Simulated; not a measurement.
# K2Yb2S4, r2SCAN +U: a self-consistent calculation at fixed positions

Program: an electronic-structure code (development build), plane waves with its own PAW datasets. The cell is strained, with displaced atoms. It was generated, and needn't be a real material.

## Input

Lengths are in Å, energies in eV and positions fractional. Keys for the starting density, mixing and convergence are left out.

```yaml
crystal:
  lattice:
    - [5.889258, 3.295703, -0.026016]
    - [-1.989143, 3.340835, -0.041881]
    - [1.977643, 1.018226, 6.980127]
  atoms:
    - { symbol: K, position: [0.022915, 0.013287, 0.011823] }
    - { symbol: K, position: [0.503998, 0.44244, 0.96754] }
    - { symbol: Yb, position: [0.989591, 0.549725, 0.45052] }
    - { symbol: Yb, position: [0.514565, 0.002931, 0.517354] }
    - { symbol: S, position: [0.258356, 0.473244, 0.69506] }
    - { symbol: S, position: [0.773069, 0.99484, 0.671979] }
    - { symbol: S, position: [0.259381, 0.968869, 0.326249] }
    - { symbol: S, position: [0.692567, 0.510314, 0.302049] }
kpoints:
  mp_grid: { grid: [3, 5, 3], shift: [0.5, 0.5, 0.5] }
magnetization:
  spin_polarized: false
scf:
  occupations: { method: fermi_dirac }
hamiltonian:
  pseudopotentials: { kind: paw }
  xc: r2scan
  hubbard: { projectors: atomic, sites: [{ species: Yb, l: f, u_eff: 5.97 }] }
basis:
  ecutwfc: 500
```

## Result

- Free energy: -34330.1847 eV per cell, -4291.2731 eV per atom (its zero depends on the PAW datasets)
- Energy extrapolated to zero smearing: -34330.0749 eV per cell
- Valence electrons: 90
- k-points at the start of the run: 23
- Spin: not polarised

Electrons near each atom are the smooth valence density's integral over a sphere (radii in Å: K 1.40, Yb 1.40, S 1.32). The spheres may overlap, only waves up to 11 Å⁻¹ are summed, and the values aren't ionic charges.

| Atom | Electrons |
|---|---|
| K 1 | 7.88 |
| K 2 | 7.90 |
| Yb 3 | 22.31 |
| Yb 4 | 22.43 |
| S 5 | 5.37 |
| S 6 | 5.55 |
| S 7 | 5.48 |
| S 8 | 5.50 |

Eigenvalues of the Hubbard occupation matrices (for one spin):

- Yb 3 4f: 0.88 0.98 0.99 0.99 1.00 1.00 1.00
- Yb 4 4f: 0.83 0.98 0.99 1.00 1.00 1.00 1.00

Long-wave Fourier components of the smooth valence density, as its integral over the cell times exp(-iG·r), in electrons:

| h k l | d, Å | Re | Im |
|---|---|---|---|
| 0 0 1 | 6.987 | -35.8 | -3.35 |
| 1 0 0 | 6.437 | -1.71 | 2.14 |
| 1 0 1 | 5.652 | 1.78 | -12.4 |
| 1 0 -1 | 4.155 | 0.77 | 4.20 |
| 0 1 0 | 3.886 | 1.24 | 3.23 |
| 1 0 2 | 3.548 | -0.54 | 12.2 |
| 0 0 2 | 3.494 | 33.6 | 7.83 |
| 0 1 -1 | 3.428 | -5.31 | -13.2 |
| 0 1 1 | 3.365 | 1.25 | -1.81 |
| 1 -1 0 | 3.355 | -21.2 | -7.40 |
| 2 0 1 | 3.326 | -19.8 | -4.12 |
| 1 1 0 | 3.299 | -22.2 | 6.86 |
| 1 -1 1 | 3.255 | 29.6 | 6.58 |
| 2 0 0 | 3.219 | 33.1 | -3.14 |

This state isn't known to be the ground state.
